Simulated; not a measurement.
# Cs2I6Pt, r2SCAN: a self-consistent calculation at fixed positions

Program: an electronic-structure code (development build), plane waves with its own PAW datasets. The cell is a known structure type with other elements put in, at an estimated volume. It was generated, and needn't be a real material.

## Input

Lengths are in Å, energies in eV and positions fractional. Keys for the starting density, mixing and convergence are left out.

```yaml
crystal:
  lattice:
    - [0.0, 5.659104, 5.659104]
    - [5.659104, 0.0, 5.659104]
    - [5.659104, 5.659104, 0.0]
  atoms:
    - { symbol: Cs, position: [0.25, 0.25, 0.25] }
    - { symbol: Cs, position: [0.75, 0.75, 0.75] }
    - { symbol: I, position: [0.2392, 0.2392, 0.7608] }
    - { symbol: I, position: [0.7608, 0.7608, 0.2392] }
    - { symbol: I, position: [0.7608, 0.2392, 0.2392] }
    - { symbol: I, position: [0.2392, 0.7608, 0.7608] }
    - { symbol: I, position: [0.2392, 0.7608, 0.2392] }
    - { symbol: I, position: [0.7608, 0.2392, 0.7608] }
    - { symbol: Pt, position: [0.0, 0.0, 0.0] }
kpoints:
  mp_grid: { grid: [3, 3, 3], shift: [0.0, 0.0, 0.0] }
magnetization:
  spin_polarized: false
scf:
  occupations: { method: cold, width: 0.0394 }
  lower_state_search: "off"
hamiltonian:
  pseudopotentials: { kind: paw }
  xc: r2scan
basis:
  ecutwfc: 500
```

## Result

- Free energy: -69085.4746 eV per cell, -7676.1638 eV per atom (its zero depends on the PAW datasets)
- Energy extrapolated to zero smearing: -69085.4746 eV per cell
- Valence electrons: 138
- k-points at the start of the run: 4
- Spin: not polarised

Electrons near each atom are the smooth valence density's integral over a sphere (radii in Å: Cs 1.40, I 1.40, Pt 1.40). The spheres may overlap, only waves up to 11 Å⁻¹ are summed, and the values aren't ionic charges.

| Atom | Electrons |
|---|---|
| Cs 1 | 6.69 |
| Cs 2 | 6.69 |
| I 3 | 15.10 |
| I 4 | 15.10 |
| I 5 | 15.10 |
| I 6 | 15.10 |
| I 7 | 15.10 |
| I 8 | 15.10 |
| Pt 9 | 16.92 |

Long-wave Fourier components of the smooth valence density, as its integral over the cell times exp(-iG·r), in electrons:

| h k l | d, Å | Re | Im |
|---|---|---|---|
| 0 0 1 | 6.535 | 22.1 | 0.00 |
| 0 1 0 | 6.535 | 22.1 | 0.00 |
| 1 0 0 | 6.535 | 22.1 | 0.00 |
| 1 1 1 | 6.535 | 22.1 | 0.00 |
| 0 1 1 | 5.659 | 31.7 | 0.00 |
| 1 0 1 | 5.659 | 31.7 | 0.00 |
| 1 1 0 | 5.659 | 31.7 | 0.00 |
| 0 1 -1 | 4.002 | -2.05 | 0.00 |
| 1 0 -1 | 4.002 | -2.05 | 0.00 |
| 1 1 2 | 4.002 | -2.05 | 0.00 |
| 1 2 1 | 4.002 | -2.05 | 0.00 |
| 1 -1 0 | 4.002 | -2.05 | 0.00 |
| 2 1 1 | 4.002 | -2.05 | 0.00 |
| 0 1 2 | 3.413 | 10.5 | 0.00 |

This state isn't known to be the ground state.
